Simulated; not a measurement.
# Pt3Ce, r2SCAN: a self-consistent calculation at fixed positions

Program: an electronic-structure code (development build), plane waves with its own PAW datasets. The cell is a known structure type with other elements put in, at an estimated volume. It was generated, and needn't be a real material.

## Input

Lengths are in Å, energies in eV and positions fractional. Keys for the starting density, mixing and convergence are left out.

```yaml
crystal:
  lattice:
    - [4.172261, 0.0, 0.0]
    - [0.0, 4.172261, 0.0]
    - [0.0, 0.0, 4.172261]
  atoms:
    - { symbol: Pt, position: [0.0, 0.5, 0.5] }
    - { symbol: Pt, position: [0.5, 0.0, 0.5] }
    - { symbol: Pt, position: [0.5, 0.5, 0.0] }
    - { symbol: Ce, position: [0.0, 0.0, 0.0] }
kpoints:
  mp_grid: { grid: [4, 4, 4], shift: [0.0, 0.0, 0.0] }
magnetization:
  spin_polarized: false
scf:
  occupations: { method: fermi_dirac }
  lower_state_search: standard
hamiltonian:
  pseudopotentials: { kind: paw }
  xc: r2scan
basis:
  ecutwfc: 500
```

## Result

- Free energy: -44204.1089 eV per cell, -11051.0272 eV per atom (its zero depends on the PAW datasets)
- Energy extrapolated to zero smearing: -44204.0523 eV per cell
- Valence electrons: 66
- k-points at the start of the run: 10
- Spin: not polarised

Electrons near each atom are the smooth valence density's integral over a sphere (radii in Å: Pt 1.40, Ce 1.40). The spheres may overlap, only waves up to 11 Å⁻¹ are summed, and the values aren't ionic charges.

| Atom | Electrons |
|---|---|
| Pt 1 | 17.01 |
| Pt 2 | 17.01 |
| Pt 3 | 17.01 |
| Ce 4 | 9.48 |

Long-wave Fourier components of the smooth valence density, as its integral over the cell times exp(-iG·r), in electrons:

| h k l | d, Å | Re | Im |
|---|---|---|---|
| 0 0 1 | 4.172 | -6.72 | 0.00 |
| 0 1 0 | 4.172 | -6.72 | 0.00 |
| 1 0 0 | 4.172 | -6.72 | 0.00 |
| 0 1 1 | 2.950 | -6.36 | 0.00 |
| 0 1 -1 | 2.950 | -6.36 | 0.00 |
| 1 0 1 | 2.950 | -6.36 | 0.00 |
| 1 0 -1 | 2.950 | -6.36 | 0.00 |
| 1 1 0 | 2.950 | -6.36 | 0.00 |
| 1 -1 0 | 2.950 | -6.36 | 0.00 |
| 1 1 1 | 2.409 | 28.2 | 0.00 |
| 1 1 -1 | 2.409 | 28.2 | 0.00 |
| 1 -1 1 | 2.409 | 28.2 | 0.00 |
| 1 -1 -1 | 2.409 | 28.2 | 0.00 |
| 0 0 2 | 2.086 | 22.3 | 0.00 |

This state isn't known to be the ground state.
